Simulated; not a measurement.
# Co2CrGa, PBE with spin-orbit coupling: a self-consistent calculation at fixed positions

Program: an electronic-structure code (development build), plane waves with its own PAW datasets. The cell matches entry 1524165 of the Crystallography Open Database, at 1.027 times its volume per atom.

## Input

Lengths are in Å, energies in eV and positions fractional. Keys for the starting density, mixing and convergence are left out.

```yaml
crystal:
  lattice:
    - [0.0, 2.928678, 2.928678]
    - [2.928678, 0.0, 2.928678]
    - [2.928678, 2.928678, 0.0]
  atoms:
    - { symbol: Co, position: [0.25, 0.25, 0.25] }
    - { symbol: Co, position: [0.75, 0.75, 0.75] }
    - { symbol: Cr, position: [0.0, 0.0, 0.0] }
    - { symbol: Ga, position: [0.5, 0.5, 0.5] }
kpoints:
  mp_grid: { grid: [5, 5, 5], shift: [0.0, 0.0, 0.0] }
magnetization:
  noncollinear: true
  spin_orbit: true
scf:
  occupations: { method: fermi_dirac, width: 0.1048 }
hamiltonian:
  pseudopotentials: { kind: paw_fr }
  xc: pbe
basis:
  ecutwfc: 420
```

## Result

- Free energy: -17413.6075 eV per cell, -4353.4019 eV per atom (its zero depends on the PAW datasets)
- Energy extrapolated to zero smearing: -17413.4322 eV per cell
- Valence electrons: 61
- k-points at the start of the run: 10
- Spin: spinor wavefunctions, with every site's spin moment under 0.01 μB

Electrons near each atom are the smooth valence density's integral over a sphere (radii in Å: Co 1.39, Cr 1.40, Ga 1.40). The spheres may overlap, only waves up to 11 Å⁻¹ are summed, and the values aren't ionic charges.

| Atom | Electrons |
|---|---|
| Co 1 | 16.96 |
| Co 2 | 16.96 |
| Cr 3 | 13.65 |
| Ga 4 | 12.54 |

Long-wave Fourier components of the smooth valence density, as its integral over the cell times exp(-iG·r), in electrons:

| h k l | d, Å | Re | Im |
|---|---|---|---|
| 0 0 1 | 3.382 | 0.42 | 0.00 |
| 0 1 0 | 3.382 | 0.42 | 0.00 |
| 1 0 0 | 3.382 | 0.42 | 0.00 |
| 1 1 1 | 3.382 | 0.42 | 0.00 |
| 0 1 1 | 2.929 | -6.75 | 0.00 |
| 1 0 1 | 2.929 | -6.75 | 0.00 |
| 1 1 0 | 2.929 | -6.75 | 0.00 |
| 1 2 1 | 2.071 | 33.5 | 0.00 |
| 2 1 1 | 2.071 | 33.5 | 0.00 |
| 0 1 -1 | 2.071 | 33.5 | 0.00 |
| 1 0 -1 | 2.071 | 33.5 | 0.00 |
| 1 1 2 | 2.071 | 33.5 | 0.00 |
| 1 -1 0 | 2.071 | 33.5 | 0.00 |
| 0 1 2 | 1.766 | -0.61 | 0.00 |

A later search on this cell and these settings reached a state 130 meV per atom lower, so the state above isn't the ground state.
